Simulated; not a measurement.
# Ir2C12Ba3KCa2, PBE: a self-consistent calculation at fixed positions

Program: an electronic-structure code (development build), plane waves with its own PAW datasets. The cell is a crystal's, with a point defect. It was generated, and needn't be a real material.

## Input

Lengths are in Å, energies in eV and positions fractional. Keys for the starting density, mixing and convergence are left out.

```yaml
crystal:
  lattice:
    - [-4.236408, 8.345487, 4.29411]
    - [4.247354, -0.048453, 4.401962]
    - [4.1042, 4.059289, 0.094701]
  atoms:
    - { symbol: Ir, position: [0.239313, 0.771741, 0.512749] }
    - { symbol: Ir, position: [0.74485, 0.247411, 0.504685] }
    - { symbol: C, position: [0.353403, 0.629907, 0.284676] }
    - { symbol: C, position: [0.86787, 0.121975, 0.260232] }
    - { symbol: C, position: [0.138373, 0.871109, 0.268119] }
    - { symbol: C, position: [0.630462, 0.366837, 0.256368] }
    - { symbol: C, position: [0.141763, 0.893979, 0.727884] }
    - { symbol: C, position: [0.630003, 0.360898, 0.720442] }
    - { symbol: C, position: [0.360977, 0.622113, 0.722922] }
    - { symbol: C, position: [0.873893, 0.131117, 0.721385] }
    - { symbol: C, position: [0.117759, 0.404566, 0.720609] }
    - { symbol: C, position: [0.637095, 0.891309, 0.7282] }
    - { symbol: C, position: [0.356084, 0.099869, 0.287228] }
    - { symbol: C, position: [0.866631, 0.593027, 0.239048] }
    - { symbol: Ba, position: [0.129623, 0.367601, 0.238846] }
    - { symbol: Ba, position: [0.608637, 0.891832, 0.25058] }
    - { symbol: Ba, position: [0.360872, 0.128706, 0.767407] }
    - { symbol: K, position: [0.892182, 0.618452, 0.742139] }
    - { symbol: Ca, position: [0.01231, 0.005097, 0.989852] }
    - { symbol: Ca, position: [0.492425, 0.48624, 0.024974] }
kpoints:
  mp_grid: { grid: [2, 4, 4], shift: [0.0, 0.5, 0.0] }
magnetization:
  spin_polarized: false
scf:
  occupations: { method: methfessel_paxton, width: 0.0669 }
  lower_state_search: "off"
hamiltonian:
  pseudopotentials: { kind: paw }
  xc: pbe
total_charge: 2
basis:
  ecutwfc: 420
```

## Result

- Free energy: -49884.9136 eV per cell, -2494.2457 eV per atom (its zero depends on the PAW datasets)
- Energy extrapolated to zero smearing: -49884.9121 eV per cell
- Valence electrons: 139
- k-points at the start of the run: 16
- Spin: not polarised

Electrons near each atom are the smooth valence density's integral over a sphere (radii in Å: Ir 1.40, C 1.06, Ba 1.40, K 1.40, Ca 1.40). The spheres may overlap, only waves up to 11 Å⁻¹ are summed, and the values aren't ionic charges.

| Atom | Electrons |
|---|---|
| Ir 1 | 17.34 |
| Ir 2 | 16.98 |
| C 3 | 3.44 |
| C 4 | 3.36 |
| C 5 | 3.69 |
| C 6 | 3.50 |
| C 7 | 3.76 |
| C 8 | 3.59 |
| C 9 | 3.58 |
| C 10 | 3.42 |
| C 11 | 3.38 |
| C 12 | 3.40 |
| C 13 | 3.60 |
| C 14 | 3.34 |
| Ba 15 | 7.43 |
| Ba 16 | 7.39 |
| Ba 17 | 7.42 |
| K 18 | 7.92 |
| Ca 19 | 9.31 |
| Ca 20 | 9.15 |

Long-wave Fourier components of the smooth valence density, as its integral over the cell times exp(-iG·r), in electrons:

| h k l | d, Å | Re | Im |
|---|---|---|---|
| 1 0 0 | 9.743 | 1.27 | -4.15 |
| 0 1 0 | 5.229 | 2.49 | -2.31 |
| 0 1 1 | 5.045 | -3.31 | -0.95 |
| 1 -1 0 | 4.952 | -15.5 | -4.27 |
| 1 0 1 | 4.929 | 0.21 | 2.92 |
| 1 1 1 | 4.872 | -15.9 | 0.28 |
| 2 0 0 | 4.872 | -14.6 | -2.84 |
| 0 0 1 | 4.731 | -15.4 | 1.34 |
| 1 1 0 | 4.325 | 28.9 | -0.63 |
| 1 -1 -1 | 4.169 | 28.5 | 2.63 |
| 2 0 1 | 4.126 | 28.7 | 0.79 |
| 2 1 1 | 3.892 | 2.78 | -3.38 |
| 2 -1 0 | 3.891 | -2.74 | -4.16 |
| 1 0 -1 | 3.800 | 0.12 | -4.20 |

This state isn't known to be the ground state.
